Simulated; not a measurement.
# Ag8I4, r2SCAN: a self-consistent calculation at fixed positions

Program: an electronic-structure code (development build), plane waves with its own PAW datasets. The cell is a known structure type with other elements put in, then strained and with its atoms displaced. It was generated, and needn't be a real material.

## Input

Lengths are in Å, energies in eV and positions fractional. Keys for the starting density, mixing and convergence are left out.

```yaml
crystal:
  lattice:
    - [6.787285, -0.002107, -0.113008]
    - [-0.001557, 5.328385, 0.067109]
    - [-0.152599, 0.122577, 9.577503]
  atoms:
    - { symbol: Ag, position: [0.884205, 0.201136, 0.091332] }
    - { symbol: Ag, position: [0.71628, 0.727767, 0.581779] }
    - { symbol: Ag, position: [0.312058, 0.220638, 0.44718] }
    - { symbol: Ag, position: [0.172268, 0.765532, 0.938788] }
    - { symbol: I, position: [0.255918, 0.271245, 0.093729] }
    - { symbol: I, position: [0.265467, 0.726182, 0.588078] }
    - { symbol: I, position: [0.773339, 0.267892, 0.385465] }
    - { symbol: I, position: [0.6859, 0.809473, 0.881427] }
    - { symbol: Ag, position: [0.494105, 0.252868, 0.762239] }
    - { symbol: Ag, position: [0.008559, 0.734238, 0.264495] }
    - { symbol: Ag, position: [0.999824, 0.240748, 0.758344] }
    - { symbol: Ag, position: [0.548208, 0.756319, 0.21328] }
kpoints:
  mp_grid: { grid: [3, 4, 2], shift: [0.0, 0.0, 0.5] }
magnetization:
  spin_polarized: false
scf:
  occupations: { method: fermi_dirac }
  lower_state_search: "off"
hamiltonian:
  pseudopotentials: { kind: paw }
  xc: r2scan
basis:
  ecutwfc: 500
```

## Result

- Free energy: -90938.9344 eV per cell, -7578.2445 eV per atom (its zero depends on the PAW datasets)
- Energy extrapolated to zero smearing: -90938.8386 eV per cell
- Valence electrons: 220
- k-points at the start of the run: 12
- Spin: not polarised

Electrons near each atom are the smooth valence density's integral over a sphere (radii in Å: Ag 1.40, I 1.40). The spheres may overlap, only waves up to 11 Å⁻¹ are summed, and the values aren't ionic charges.

| Atom | Electrons |
|---|---|
| Ag 1 | 17.97 |
| Ag 2 | 17.83 |
| Ag 3 | 17.83 |
| Ag 4 | 17.82 |
| I 5 | 15.09 |
| I 6 | 15.03 |
| I 7 | 15.03 |
| I 8 | 15.04 |
| Ag 9 | 17.83 |
| Ag 10 | 17.84 |
| Ag 11 | 17.84 |
| Ag 12 | 17.82 |

Long-wave Fourier components of the smooth valence density, as its integral over the cell times exp(-iG·r), in electrons:

| h k l | d, Å | Re | Im |
|---|---|---|---|
| 0 0 1 | 9.571 | 3.35 | 0.28 |
| 1 0 0 | 6.785 | 5.95 | -0.52 |
| 1 0 -1 | 5.622 | 13.2 | 6.59 |
| 1 0 1 | 5.452 | 19.2 | -13.6 |
| 0 1 0 | 5.327 | 6.62 | -0.12 |
| 0 0 2 | 4.786 | -8.79 | -5.11 |
| 0 1 1 | 4.706 | 14.3 | 1.82 |
| 0 1 -1 | 4.605 | 5.48 | -1.67 |
| 1 1 0 | 4.190 | -7.53 | -4.05 |
| 1 -1 0 | 4.190 | 9.17 | 11.6 |
| 1 0 -2 | 3.972 | 5.17 | -19.8 |
| 1 -1 -1 | 3.896 | -4.03 | 16.1 |
| 1 0 2 | 3.852 | -3.74 | -18.1 |
| 1 1 -1 | 3.838 | 12.1 | 0.34 |

This state isn't known to be the ground state.
